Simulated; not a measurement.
# Mo2InO8Rb, PBE with spin-orbit coupling: a self-consistent calculation at fixed positions

Program: an electronic-structure code (development build), plane waves with its own PAW datasets. The cell is strained, with displaced atoms. It was generated, and needn't be a real material.

## Input

Lengths are in Å, energies in eV and positions fractional. Keys for the starting density, mixing and convergence are left out.

```yaml
crystal:
  lattice:
    - [5.699665, -0.102051, 0.089572]
    - [-2.938211, 4.877828, -0.002764]
    - [0.117381, 0.063588, 8.241483]
  atoms:
    - { symbol: Mo, position: [0.320159, 0.65064, 0.2473] }
    - { symbol: Mo, position: [0.660564, 0.316803, 0.774099] }
    - { symbol: In, position: [0.973983, 0.965818, 0.986216] }
    - { symbol: O, position: [0.330563, 0.680242, 0.500489] }
    - { symbol: O, position: [0.644773, 0.300255, 0.480869] }
    - { symbol: Rb, position: [0.003309, 0.993122, 0.502584] }
    - { symbol: O, position: [0.114715, 0.257418, 0.181206] }
    - { symbol: O, position: [0.702387, 0.884524, 0.197154] }
    - { symbol: O, position: [0.187315, 0.85248, 0.179326] }
    - { symbol: O, position: [0.284451, 0.149274, 0.817865] }
    - { symbol: O, position: [0.81935, 0.687924, 0.819662] }
    - { symbol: O, position: [0.887431, 0.146279, 0.81612] }
kpoints:
  mp_grid: { grid: [4, 4, 3], shift: [0.0, 0.5, 0.0] }
magnetization:
  noncollinear: true
  spin_orbit: true
scf:
  occupations: { method: fermi_dirac, width: 0.111 }
hamiltonian:
  pseudopotentials: { kind: paw_fr }
  xc: pbe
basis:
  ecutwfc: 420
```

## Result

- Free energy: -23316.0867 eV per cell, -1943.0072 eV per atom (its zero depends on the PAW datasets)
- Energy extrapolated to zero smearing: -23316.0626 eV per cell
- Valence electrons: 98
- k-points at the start of the run: 24
- Spin: spinor wavefunctions, with every site's spin moment under 0.01 μB

Electrons near each atom are the smooth valence density's integral over a sphere (radii in Å: Mo 1.40, In 1.40, O 0.95, Rb 1.40). The spheres may overlap, only waves up to 11 Å⁻¹ are summed, and the values aren't ionic charges.

| Atom | Electrons |
|---|---|
| Mo 1 | 13.14 |
| Mo 2 | 12.85 |
| In 3 | 12.00 |
| O 4 | 5.40 |
| O 5 | 5.27 |
| Rb 6 | 7.47 |
| O 7 | 5.59 |
| O 8 | 5.63 |
| O 9 | 5.68 |
| O 10 | 5.70 |
| O 11 | 5.74 |
| O 12 | 5.64 |

Long-wave Fourier components of the smooth valence density, as its integral over the cell times exp(-iG·r), in electrons:

| h k l | d, Å | Re | Im |
|---|---|---|---|
| 0 0 1 | 8.238 | 8.10 | 0.09 |
| 1 -1 0 | 4.985 | 9.17 | 1.45 |
| 1 0 0 | 4.828 | 10.0 | 0.10 |
| 0 1 0 | 4.824 | 13.3 | -0.09 |
| 1 -1 1 | 4.299 | 35.1 | 3.24 |
| 1 -1 -1 | 4.232 | -10.1 | -5.01 |
| 1 0 1 | 4.229 | -9.78 | 3.60 |
| 0 1 1 | 4.194 | 32.1 | 0.42 |
| 0 1 -1 | 4.132 | -10.6 | -0.35 |
| 0 0 2 | 4.119 | -14.6 | 5.61 |
| 1 0 -1 | 4.104 | 34.0 | 1.57 |
| 1 -1 2 | 3.203 | 16.7 | -0.65 |
| 1 0 2 | 3.188 | 1.00 | 0.41 |
| 0 1 2 | 3.159 | 16.0 | 1.40 |

This state isn't known to be the ground state.
